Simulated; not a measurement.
# Au2Cu2Se10Rb2, a composed functional: a self-consistent calculation at fixed positions

Program: an electronic-structure code (development build), plane waves with its own PAW datasets. The cell is a known structure type with other elements put in, then strained and with its atoms displaced. It was generated, and needn't be a real material.

## Input

Lengths are in Å, energies in eV and positions fractional. Keys for the starting density, mixing and convergence are left out.

```yaml
crystal:
  lattice:
    - [6.127679, -0.002317, -0.002684]
    - [-0.002693, 7.109153, -0.021954]
    - [-1.878158, -0.025838, 8.552546]
  atoms:
    - { symbol: Au, position: [0.503794, 0.00885, 0.497187] }
    - { symbol: Au, position: [0.500231, 0.49153, 0.50451] }
    - { symbol: Cu, position: [0.105517, 0.247893, 0.611032] }
    - { symbol: Cu, position: [0.887303, 0.755462, 0.389771] }
    - { symbol: Se, position: [0.731595, 0.252565, 0.638442] }
    - { symbol: Se, position: [0.27115, 0.756529, 0.367516] }
    - { symbol: Se, position: [0.709114, 0.248975, 0.901673] }
    - { symbol: Se, position: [0.295594, 0.744979, 0.113118] }
    - { symbol: Se, position: [0.048656, 0.757796, 0.657664] }
    - { symbol: Se, position: [0.958826, 0.247543, 0.34345] }
    - { symbol: Se, position: [0.300911, 0.982625, 0.713121] }
    - { symbol: Se, position: [0.689356, 0.48659, 0.285213] }
    - { symbol: Se, position: [0.689008, 0.018898, 0.284488] }
    - { symbol: Se, position: [0.306404, 0.508758, 0.715183] }
    - { symbol: Rb, position: [0.248234, 0.244811, 0.042664] }
    - { symbol: Rb, position: [0.750841, 0.746869, 0.949014] }
kpoints:
  mp_grid: { grid: [3, 3, 2], shift: [0.5, 0.5, 0.0] }
magnetization:
  spin_polarized: false
scf:
  occupations: { method: fermi_dirac }
  lower_state_search: "off"
hamiltonian:
  pseudopotentials: { kind: paw }
  xc: { exchange: { slater: 0.2, pbe: 0.8 }, correlation: pbesol }
basis:
  ecutwfc: 420
```

## Result

- Free energy: -100402.1052 eV per cell, -6275.1316 eV per atom (its zero depends on the PAW datasets)
- Energy extrapolated to zero smearing: -100402.0060 eV per cell
- Valence electrons: 254
- k-points at the start of the run: 10
- Spin: not polarised

Electrons near each atom are the smooth valence density's integral over a sphere (radii in Å: Au 1.40, Cu 1.40, Se 1.40, Rb 1.40). The spheres may overlap, only waves up to 11 Å⁻¹ are summed, and the values aren't ionic charges.

| Atom | Electrons |
|---|---|
| Au 1 | 18.20 |
| Au 2 | 18.17 |
| Cu 3 | 18.96 |
| Cu 4 | 18.88 |
| Se 5 | 15.41 |
| Se 6 | 15.34 |
| Se 7 | 15.02 |
| Se 8 | 15.07 |
| Se 9 | 15.29 |
| Se 10 | 15.21 |
| Se 11 | 15.32 |
| Se 12 | 15.20 |
| Se 13 | 15.29 |
| Se 14 | 15.25 |
| Rb 15 | 7.48 |
| Rb 16 | 7.47 |

Long-wave Fourier components of the smooth valence density, as its integral over the cell times exp(-iG·r), in electrons:

| h k l | d, Å | Re | Im |
|---|---|---|---|
| 0 0 1 | 8.552 | -74.3 | -0.07 |
| 0 1 0 | 7.109 | 1.76 | -2.51 |
| 1 0 0 | 5.984 | -9.82 | 0.10 |
| 1 0 -1 | 5.489 | -32.5 | -1.10 |
| 0 1 -1 | 5.484 | -30.0 | 1.58 |
| 0 1 1 | 5.450 | 26.7 | -0.42 |
| 1 -1 0 | 4.583 | -28.4 | -0.94 |
| 1 1 0 | 4.574 | 32.3 | 0.34 |
| 1 0 1 | 4.472 | 25.9 | 2.56 |
| 1 1 -1 | 4.349 | 10.8 | -1.65 |
| 1 -1 -1 | 4.340 | -13.5 | -0.24 |
| 0 0 2 | 4.276 | -8.81 | -0.50 |
| 1 0 -2 | 3.898 | 33.2 | 2.08 |
| 1 -1 1 | 3.794 | 5.01 | 2.93 |

This state isn't known to be the ground state.
